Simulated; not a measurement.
# SmPN2, HSE06: a self-consistent calculation at fixed positions

Program: an electronic-structure code (development build), plane waves with its own PAW datasets. The cell is a known structure type with other elements put in, at an estimated volume. It was generated, and needn't be a real material.

## Input

Lengths are in Å, energies in eV and positions fractional. Keys for the starting density, mixing and convergence are left out.

```yaml
crystal:
  lattice:
    - [0.0, -2.13352245, 3.38785734]
    - [1.38476192, -1.62306856, -3.38785734]
    - [4.40306367, 1.62306856, 3.38785734]
  atoms:
    - { symbol: Sm, position: [0.0, 0.0, 0.0], spin: 5.0 }
    - { symbol: P, position: [0.5, 0.5, 0.5] }
    - { symbol: "N", position: [0.585, 0.415, 0.245] }
    - { symbol: "N", position: [0.415, 0.585, 0.755] }
kpoints:
  mp_grid: { grid: [3, 3, 2], shift: [0, 0, 0] }
magnetization:
  spin_polarized: true
scf:
  occupations: { method: fermi_dirac }
hamiltonian:
  pseudopotentials: { kind: paw }
  xc: hse06
basis:
  ecutwfc: 420
```

## Result

The hybrid ran on the mesh above. Its free energy and density were then corrected to a 5×5×4 mesh, by adding the change that a PBE run showed between the two meshes.

- Free energy: -9769.3094 eV per cell, -2442.3273 eV per atom (its zero depends on the PAW datasets)
- Valence electrons: 31
- k-points at the start of the run: 8
- Spin: collinear
- Total spin moment of the cell: about 6.6 μB

Electrons near each atom are the smooth valence density's integral over a sphere (radii in Å: Sm 1.40, P 1.39, N 1.02). The spheres may overlap, only waves up to 11 Å⁻¹ are summed, and the values aren't ionic charges. The spin moments are the program's own, from other spheres that don't overlap.

| Atom | Electrons | Spin moment, μB |
|---|---|---|
| Sm 1 | 13.81 | 5.81 |
| P 2 | 8.07 | 0.02 |
| N 3 | 5.39 | 0.04 |
| N 4 | 5.39 | 0.04 |

Long-wave Fourier components of the smooth valence density, as its integral over the cell times exp(-iG·r), in electrons:

| h k l | d, Å | Re | Im |
|---|---|---|---|
| 0 0 1 | 5.306 | 9.54 | 0.00 |
| 1 0 0 | 3.388 | 1.17 | 0.00 |
| 1 -1 1 | 3.388 | 1.15 | 0.00 |
| 0 1 0 | 3.388 | 1.17 | 0.00 |
| 1 0 1 | 3.179 | 14.8 | 0.00 |
| 1 -1 0 | 3.179 | 14.8 | 0.00 |
| 0 1 -1 | 3.179 | 14.8 | 0.00 |
| 0 0 2 | 2.653 | 2.66 | 0.00 |
| 1 0 -1 | 2.614 | 5.58 | 0.00 |
| 1 -1 2 | 2.614 | 5.59 | 0.00 |
| 0 1 1 | 2.614 | 5.58 | 0.00 |
| 1 -1 -1 | 2.345 | 11.0 | 0.00 |
| 0 1 -2 | 2.345 | 11.0 | 0.00 |
| 1 0 2 | 2.345 | 11.0 | 0.00 |

This state isn't known to be the ground state. A hybrid can settle in a wrong state on a partly filled d or f shell, so these values are doubtful.
